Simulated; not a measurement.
# CaAs2Bi2, a composed functional: a self-consistent calculation at fixed positions

Program: an electronic-structure code (development build), plane waves with its own PAW datasets. The cell is a known structure type with other elements put in, at an estimated volume. It was generated, and needn't be a real material.

## Input

Lengths are in Å, energies in eV and positions fractional. Keys for the starting density, mixing and convergence are left out.

```yaml
crystal:
  lattice:
    - [4.853462, 0.0, 0.0]
    - [-2.426731, 4.203224, 0.0]
    - [0.0, 0.0, 7.861549]
  atoms:
    - { symbol: Ca, position: [0.0, 0.0, 0.0] }
    - { symbol: As, position: [0.3333, 0.6667, 0.6301] }
    - { symbol: As, position: [0.6667, 0.3333, 0.3699] }
    - { symbol: Bi, position: [0.3333, 0.6667, 0.2413] }
    - { symbol: Bi, position: [0.6667, 0.3333, 0.7587] }
kpoints:
  mp_grid: { grid: [4, 4, 3], shift: [0.0, 0.0, 0.5] }
magnetization:
  spin_polarized: false
scf:
  occupations: { method: fermi_dirac }
  lower_state_search: "off"
hamiltonian:
  pseudopotentials: { kind: paw }
  xc: { exchange: { slater: 0.32, pbe: 0.68 }, correlation: vwn5 }
basis:
  ecutwfc: 420
```

## Result

- Free energy: -36257.2950 eV per cell, -7251.4590 eV per atom (its zero depends on the PAW datasets)
- Energy extrapolated to zero smearing: -36257.2299 eV per cell
- Valence electrons: 70
- k-points at the start of the run: 17
- Spin: not polarised

Electrons near each atom are the smooth valence density's integral over a sphere (radii in Å: Ca 1.40, As 1.40, Bi 1.40). The spheres may overlap, only waves up to 11 Å⁻¹ are summed, and the values aren't ionic charges.

| Atom | Electrons |
|---|---|
| Ca 1 | 8.36 |
| As 2 | 13.79 |
| As 3 | 13.79 |
| Bi 4 | 12.85 |
| Bi 5 | 12.85 |

Long-wave Fourier components of the smooth valence density, as its integral over the cell times exp(-iG·r), in electrons:

| h k l | d, Å | Re | Im |
|---|---|---|---|
| 0 0 1 | 7.862 | -8.85 | 0.00 |
| 0 1 0 | 4.203 | -15.5 | 0.00 |
| 1 0 0 | 4.203 | -15.5 | 0.00 |
| 1 -1 0 | 4.203 | -15.6 | 0.00 |
| 0 0 2 | 3.931 | -14.7 | 0.00 |
| 0 1 1 | 3.707 | 15.9 | 0.00 |
| 0 1 -1 | 3.707 | 11.4 | 0.00 |
| 1 0 1 | 3.707 | 11.4 | 0.00 |
| 1 0 -1 | 3.707 | 15.9 | 0.00 |
| 1 -1 1 | 3.707 | 15.9 | 0.00 |
| 1 -1 -1 | 3.707 | 11.4 | 0.00 |
| 0 1 2 | 2.871 | 31.7 | 0.00 |
| 0 1 -2 | 2.871 | -4.77 | 0.00 |
| 1 0 2 | 2.871 | -4.77 | 0.00 |

This state isn't known to be the ground state.
